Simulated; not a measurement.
# SeHg, r2SCAN: a self-consistent calculation at fixed positions

Program: an electronic-structure code (development build), plane waves with its own PAW datasets. The system is an isolated atom, molecule or cluster in a periodic box.

## Input

Lengths are in Å, energies in eV and positions fractional. Keys for the starting density, mixing and convergence are left out.

```yaml
crystal:
  lattice:
    - [11.117083, 0.0, 0.0]
    - [0.0, 13.816843, 0.0]
    - [0.0, 0.0, 9.604736]
  atoms:
    - { symbol: Se, position: [0.927992, 0.966061, 0.417906] }
    - { symbol: Hg, position: [0.072143, 0.14255, 0.393311] }
kpoints:
  mp_grid: { grid: [1, 1, 1], shift: [0.0, 0.0, 0.0] }
magnetization:
  spin_polarized: false
scf:
  occupations: { method: fermi_dirac, width: 0.0838 }
  lower_state_search: "off"
hamiltonian:
  pseudopotentials: { kind: paw }
  xc: r2scan
basis:
  ecutwfc: 500
```

## Result

- Free energy: -19302.6996 eV per cell, -9651.3498 eV per atom (its zero depends on the PAW datasets)
- Energy extrapolated to zero smearing: -19302.5754 eV per cell
- Valence electrons: 36
- k-points at the start of the run: 1
- Spin: not polarised

Electrons near each atom are the smooth valence density's integral over a sphere (radii in Å: Se 1.40, Hg 1.40). The spheres may overlap, only waves up to 11 Å⁻¹ are summed, and the values aren't ionic charges.

| Atom | Electrons |
|---|---|
| Se 1 | 14.58 |
| Hg 2 | 18.41 |

Long-wave Fourier components of the smooth valence density, as its integral over the cell times exp(-iG·r), in electrons:

| h k l | d, Å | Re | Im |
|---|---|---|---|
| 0 1 0 | 13.817 | 27.6 | -11.7 |
| 1 0 0 | 11.117 | 31.2 | -1.52 |
| 0 0 1 | 9.605 | -28.2 | -19.3 |
| 1 1 0 | 8.662 | 16.2 | -8.71 |
| 1 -1 0 | 8.662 | 31.6 | 11.6 |
| 0 1 1 | 7.886 | -29.2 | -5.92 |
| 0 1 -1 | 7.886 | -14.5 | 22.9 |
| 1 0 1 | 7.268 | -26.2 | -16.2 |
| 1 0 -1 | 7.268 | -22.7 | 17.3 |
| 0 2 0 | 6.908 | 9.62 | -11.5 |
| 1 1 1 | 6.432 | -19.4 | -2.37 |
| 1 1 -1 | 6.432 | -6.80 | 13.9 |
| 1 -1 1 | 6.432 | -18.4 | -25.9 |
| 1 -1 -1 | 6.432 | -31.3 | 7.97 |

This state isn't known to be the ground state.
